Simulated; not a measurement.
# Sc2Au2Si2, r2SCAN: a self-consistent calculation at fixed positions

Program: an electronic-structure code (development build), plane waves with its own PAW datasets. The cell is disordered. It was generated, and needn't be a real material.

## Input

Lengths are in Å, energies in eV and positions fractional. Keys for the starting density, mixing and convergence are left out.

```yaml
crystal:
  lattice:
    - [4.469526, -0.633527, -0.57732]
    - [0.175191, 4.747635, -0.017712]
    - [0.379248, 0.491983, 5.342636]
  atoms:
    - { symbol: Sc, position: [0.340695, 0.400994, 0.732366] }
    - { symbol: Au, position: [0.391232, 0.956198, 0.388502] }
    - { symbol: Au, position: [0.818016, 0.337938, 0.462188] }
    - { symbol: Sc, position: [0.885045, 0.832043, 0.722169] }
    - { symbol: Si, position: [0.569232, 0.607046, 0.138096] }
    - { symbol: Si, position: [0.076868, 0.62012, 0.151918] }
kpoints:
  mp_grid: { grid: [4, 4, 4], shift: [0.0, 0.5, 0.5] }
magnetization:
  spin_polarized: false
scf:
  occupations: { method: fermi_dirac }
  lower_state_search: "off"
hamiltonian:
  pseudopotentials: { kind: paw }
  xc: r2scan
basis:
  ecutwfc: 500
```

## Result

- Free energy: -31886.7526 eV per cell, -5314.4588 eV per atom (its zero depends on the PAW datasets)
- Energy extrapolated to zero smearing: -31886.6912 eV per cell
- Valence electrons: 68
- k-points at the start of the run: 32
- Spin: not polarised

Electrons near each atom are the smooth valence density's integral over a sphere (radii in Å: Sc 1.40, Au 1.40, Si 1.40). The spheres may overlap, only waves up to 11 Å⁻¹ are summed, and the values aren't ionic charges.

| Atom | Electrons |
|---|---|
| Sc 1 | 9.61 |
| Au 2 | 18.13 |
| Au 3 | 18.35 |
| Sc 4 | 9.64 |
| Si 5 | 3.90 |
| Si 6 | 3.92 |

Long-wave Fourier components of the smooth valence density, as the integral over the cell of the density times exp(-iG·r), in electrons:

| h k l | d, Å | Re | Im |
|---|---|---|---|
| 0 0 1 | 5.347 | -27.2 | -0.82 |
| 0 1 0 | 4.709 | 0.36 | -3.32 |
| 1 0 0 | 4.519 | -3.75 | 2.66 |
| 0 1 1 | 3.691 | -5.43 | 2.14 |
| 1 0 -1 | 3.560 | 3.31 | -12.2 |
| 1 -1 0 | 3.431 | -11.8 | -6.48 |
| 0 1 -1 | 3.396 | -3.68 | 15.7 |
| 1 0 1 | 3.352 | 0.50 | 1.27 |
| 1 1 0 | 3.113 | -1.71 | -7.13 |
| 1 -1 -1 | 3.039 | 21.8 | -16.4 |
| 1 -1 1 | 2.756 | 13.1 | 24.3 |
| 1 1 1 | 2.707 | -19.4 | 14.6 |
| 1 1 -1 | 2.675 | 17.8 | 12.5 |
| 0 0 2 | 2.673 | -0.01 | 10.3 |

This state isn't known to be the ground state.
